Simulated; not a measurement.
# Rh2I6Cs2, PBEsol: a self-consistent calculation at fixed positions

Program: an electronic-structure code (development build), plane waves with its own PAW datasets. The cell is a known structure type with other elements put in, then strained and with its atoms displaced. It was generated, and needn't be a real material.

## Input

Lengths are in Å, energies in eV and positions fractional. Keys for the starting density, mixing and convergence are left out.

```yaml
crystal:
  lattice:
    - [0.176259, 8.431468, -0.002489]
    - [7.759454, 0.176259, 0.061044]
    - [3.923304, 4.30568, -5.905723]
  atoms:
    - { symbol: Rh, position: [0.030641, 0.004222, 0.995017] }
    - { symbol: Rh, position: [0.506217, 0.479233, 0.03206] }
    - { symbol: I, position: [0.228791, 0.237821, 0.022758] }
    - { symbol: I, position: [0.25171, 0.779937, 0.975618] }
    - { symbol: I, position: [0.779627, 0.836871, 0.960428] }
    - { symbol: I, position: [0.757363, 0.266921, 0.992378] }
    - { symbol: I, position: [0.72757, 0.761955, 0.522344] }
    - { symbol: I, position: [0.282026, 0.281887, 0.429605] }
    - { symbol: Cs, position: [0.769958, 0.264952, 0.476714] }
    - { symbol: Cs, position: [0.212827, 0.729313, 0.556724] }
kpoints:
  mp_grid: { grid: [3, 3, 3], shift: [0.0, 0.5, 0.0] }
magnetization:
  spin_polarized: false
scf:
  occupations: { method: fermi_dirac }
  lower_state_search: "off"
hamiltonian:
  pseudopotentials: { kind: paw }
  xc: pbesol
basis:
  ecutwfc: 420
```

## Result

- Free energy: -68447.2080 eV per cell, -6844.7208 eV per atom (its zero depends on the PAW datasets)
- Energy extrapolated to zero smearing: -68447.0525 eV per cell
- Valence electrons: 154
- k-points at the start of the run: 14
- Spin: not polarised

Electrons near each atom are the smooth valence density's integral over a sphere (radii in Å: Rh 1.40, I 1.40, Cs 1.40). The spheres may overlap, only waves up to 11 Å⁻¹ are summed, and the values aren't ionic charges.

| Atom | Electrons |
|---|---|
| Rh 1 | 16.07 |
| Rh 2 | 16.13 |
| I 3 | 15.06 |
| I 4 | 15.12 |
| I 5 | 15.05 |
| I 6 | 15.09 |
| I 7 | 15.03 |
| I 8 | 15.19 |
| Cs 9 | 6.67 |
| Cs 10 | 6.67 |

Long-wave Fourier components of the smooth valence density, as its integral over the cell times exp(-iG·r), in electrons:

| h k l | d, Å | Re | Im |
|---|---|---|---|
| 1 0 1 | 6.874 | -1.32 | 0.78 |
| 1 0 0 | 6.867 | 2.44 | -2.15 |
| 0 1 0 | 6.537 | 6.91 | -4.43 |
| 0 1 1 | 6.446 | -5.62 | 0.57 |
| 0 0 1 | 5.934 | 46.9 | -0.95 |
| 1 1 1 | 5.833 | 47.1 | -0.85 |
| 1 -1 0 | 5.585 | 44.2 | 0.17 |
| 2 0 1 | 4.213 | 9.51 | -7.08 |
| 1 1 0 | 4.183 | 13.9 | 4.60 |
| 1 1 2 | 4.138 | 11.4 | -6.03 |
| 1 -1 1 | 4.091 | 8.92 | -12.9 |
| 1 -1 -1 | 4.043 | 11.1 | 3.49 |
| 0 2 1 | 3.877 | 13.8 | 10.6 |
| 2 1 1 | 3.601 | -13.6 | -0.47 |

This state isn't known to be the ground state.
